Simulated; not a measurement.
# Al2Te4Au, a composed functional: a self-consistent calculation at fixed positions

Program: an electronic-structure code (development build), plane waves with its own PAW datasets. The cell is a known structure type with other elements put in, at an estimated volume. It was generated, and needn't be a real material.

## Input

Lengths are in Å, energies in eV and positions fractional. Keys for the starting density, mixing and convergence are left out.

```yaml
crystal:
  lattice:
    - [0.0, 5.929485, 0.0]
    - [5.929485, 0.0, 0.0]
    - [2.964742, 2.964742, -5.979852]
  atoms:
    - { symbol: Al, position: [0.75, 0.25, 0.5] }
    - { symbol: Te, position: [0.375, 0.375, 0.75] }
    - { symbol: Te, position: [0.625, 0.125, 0.25] }
    - { symbol: Te, position: [0.875, 0.875, 0.75] }
    - { symbol: Te, position: [0.125, 0.625, 0.25] }
    - { symbol: Au, position: [0.0, 0.0, 0.0] }
    - { symbol: Al, position: [0.5, 0.5, 0.0] }
kpoints:
  mp_grid: { grid: [4, 4, 3], shift: [0.5, 0.5, 0.5] }
magnetization:
  spin_polarized: false
scf:
  occupations: { method: fermi_dirac, width: 0.0509 }
  lower_state_search: "off"
hamiltonian:
  pseudopotentials: { kind: paw }
  xc: { exchange: r2scan, correlation: pbesol }
basis:
  ecutwfc: 500
```

## Result

- Free energy: -42282.0294 eV per cell, -6040.2899 eV per atom (its zero depends on the PAW datasets)
- Energy extrapolated to zero smearing: -42282.0054 eV per cell
- Valence electrons: 89
- k-points at the start of the run: 24
- Spin: not polarised

Electrons near each atom are the smooth valence density's integral over a sphere (radii in Å: Al 1.40, Te 1.40, Au 1.40). The spheres may overlap, only waves up to 11 Å⁻¹ are summed, and the values aren't ionic charges.

| Atom | Electrons |
|---|---|
| Al 1 | 2.18 |
| Te 2 | 14.28 |
| Te 3 | 14.28 |
| Te 4 | 14.28 |
| Te 5 | 14.28 |
| Au 6 | 18.10 |
| Al 7 | 2.17 |

Long-wave Fourier components of the smooth valence density, as its integral over the cell times exp(-iG·r), in electrons:

| h k l | d, Å | Re | Im |
|---|---|---|---|
| 0 0 1 | 5.980 | 16.6 | 0.00 |
| 0 1 1 | 5.312 | 14.4 | 1.61 |
| 1 0 1 | 5.312 | 14.4 | -1.61 |
| 0 1 0 | 5.312 | 14.4 | -1.61 |
| 1 0 0 | 5.312 | 14.4 | 1.61 |
| 1 -1 0 | 4.193 | 14.5 | 0.00 |
| 1 1 1 | 4.193 | 14.5 | 0.00 |
| 1 1 2 | 3.433 | 14.6 | -41.9 |
| 1 -1 1 | 3.433 | 14.6 | 41.9 |
| 1 -1 -1 | 3.433 | 14.6 | -41.9 |
| 1 1 0 | 3.433 | 14.6 | 41.9 |
| 0 1 2 | 3.308 | 12.1 | -0.53 |
| 1 0 2 | 3.308 | 12.1 | 0.53 |
| 0 1 -1 | 3.308 | 12.1 | 0.53 |

This state isn't known to be the ground state.
